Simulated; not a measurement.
# Cu2Bi2Sr2, r2SCAN: a self-consistent calculation at fixed positions

Program: an electronic-structure code (development build), plane waves with its own PAW datasets. The cell is a known structure type with other elements put in, then strained and with its atoms displaced. It was generated, and needn't be a real material.

## Input

Lengths are in Å, energies in eV and positions fractional. Keys for the starting density, mixing and convergence are left out.

```yaml
crystal:
  lattice:
    - [4.467305, -0.023303, -0.030987]
    - [-2.253834, 3.892553, 0.029914]
    - [-0.061883, 0.033252, 9.135791]
  atoms:
    - { symbol: Cu, position: [0.37829, 0.695321, 0.760731] }
    - { symbol: Cu, position: [0.597814, 0.339143, 0.232361] }
    - { symbol: Bi, position: [0.35168, 0.705718, 0.270177] }
    - { symbol: Bi, position: [0.660695, 0.356915, 0.749973] }
    - { symbol: Sr, position: [0.009565, 0.010364, 0.974257] }
    - { symbol: Sr, position: [0.95745, 0.967065, 0.506432] }
kpoints:
  mp_grid: { grid: [5, 5, 2], shift: [0.0, 0.0, 0.5] }
magnetization:
  spin_polarized: false
scf:
  occupations: { method: gaussian, width: 0.0901 }
  lower_state_search: "off"
hamiltonian:
  pseudopotentials: { kind: paw }
  xc: r2scan
basis:
  ecutwfc: 500
```

## Result

- Free energy: -45197.6630 eV per cell, -7532.9438 eV per atom (its zero depends on the PAW datasets)
- Energy extrapolated to zero smearing: -45197.6597 eV per cell
- Valence electrons: 88
- k-points at the start of the run: 25
- Spin: not polarised

Electrons near each atom are the smooth valence density's integral over a sphere (radii in Å: Cu 1.40, Bi 1.40, Sr 1.40). The spheres may overlap, only waves up to 11 Å⁻¹ are summed, and the values aren't ionic charges.

| Atom | Electrons |
|---|---|
| Cu 1 | 18.68 |
| Cu 2 | 18.62 |
| Bi 3 | 13.13 |
| Bi 4 | 13.20 |
| Sr 5 | 8.04 |
| Sr 6 | 8.05 |

Long-wave Fourier components of the smooth valence density, as the integral over the cell of the density times exp(-iG·r), in electrons:

| h k l | d, Å | Re | Im |
|---|---|---|---|
| 0 0 1 | 9.135 | 1.41 | 1.93 |
| 0 0 2 | 4.567 | -42.0 | 2.98 |
| 1 -1 0 | 3.889 | -5.01 | -2.52 |
| 0 1 0 | 3.881 | -11.2 | 4.17 |
| 1 0 0 | 3.854 | -24.4 | -0.19 |
| 1 -1 -1 | 3.598 | 13.6 | -0.17 |
| 0 1 1 | 3.581 | -12.4 | -2.32 |
| 0 1 -1 | 3.562 | 10.6 | -3.93 |
| 1 0 -1 | 3.562 | -5.62 | -3.65 |
| 1 -1 1 | 3.558 | -13.4 | -3.89 |
| 1 0 1 | 3.541 | 2.98 | 2.51 |
| 0 0 3 | 3.045 | -5.32 | 1.69 |
| 1 -1 -2 | 2.984 | 29.3 | 3.46 |
| 0 1 2 | 2.968 | 21.8 | -0.46 |

This state isn't known to be the ground state.
